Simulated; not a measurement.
# CH4, LDA: a self-consistent calculation at fixed positions

Program: an electronic-structure code (development build), plane waves with its own PAW datasets. The system is an isolated atom, molecule or cluster in a periodic box.

## Input

Lengths are in Å, energies in eV and positions fractional. Keys for the starting density, mixing and convergence are left out.

```yaml
crystal:
  lattice:
    - [9.529471, 0.0, 0.0]
    - [0.0, 9.464345, 0.0]
    - [0.0, 0.0, 9.453189]
  atoms:
    - { symbol: C, position: [0.499221343, 0.517728241, 0.520996869] }
    - { symbol: H, position: [0.470993618, 0.502210757, 0.412313705] }
    - { symbol: H, position: [0.409013173, 0.571154433, 0.573508945] }
    - { symbol: H, position: [0.590986827, 0.588172316, 0.53528885] }
    - { symbol: H, position: [0.50801229, 0.411827684, 0.587686295] }
kpoints:
  mp_grid: { grid: [1, 1, 1], shift: [0.0, 0.0, 0.0] }
magnetization:
  spin_polarized: false
scf:
  occupations: { method: fermi_dirac }
  lower_state_search: "off"
hamiltonian:
  pseudopotentials: { kind: paw }
  xc: lda
basis:
  ecutwfc: 420
```

## Result

- Free energy: -306.0042 eV per cell, -61.2008 eV per atom (its zero depends on the PAW datasets)
- Energy extrapolated to zero smearing: -306.0042 eV per cell
- Valence electrons: 8
- k-points at the start of the run: 1
- Spin: not polarised

Electrons near each atom are the smooth valence density's integral over a sphere (radii in Å: C 1.06, H 0.66). The spheres may overlap, only waves up to 11 Å⁻¹ are summed, and the values aren't ionic charges.

| Atom | Electrons |
|---|---|
| C 1 | 4.47 |
| H 2 | 0.88 |
| H 3 | 0.83 |
| H 4 | 0.83 |
| H 5 | 0.75 |

Long-wave Fourier components of the smooth valence density, as its integral over the cell times exp(-iG·r), in electrons:

| h k l | d, Å | Re | Im |
|---|---|---|---|
| 1 0 0 | 9.530 | -7.30 | -0.13 |
| 0 1 0 | 9.464 | -7.22 | 0.84 |
| 0 0 1 | 9.453 | -7.19 | 1.12 |
| 1 1 0 | 6.715 | 6.60 | -0.53 |
| 1 -1 0 | 6.715 | 6.61 | 0.83 |
| 1 0 1 | 6.711 | 6.57 | -0.91 |
| 1 0 -1 | 6.711 | 6.56 | 1.07 |
| 0 1 1 | 6.688 | 6.42 | -1.75 |
| 0 1 -1 | 6.688 | 6.58 | 0.14 |
| 1 1 1 | 5.474 | -5.89 | 1.43 |
| 1 1 -1 | 5.474 | -5.97 | -0.32 |
| 1 -1 1 | 5.474 | -6.02 | 0.02 |
| 1 -1 -1 | 5.474 | -5.92 | -1.55 |
| 2 0 0 | 4.765 | 5.57 | 0.23 |

This state isn't known to be the ground state.
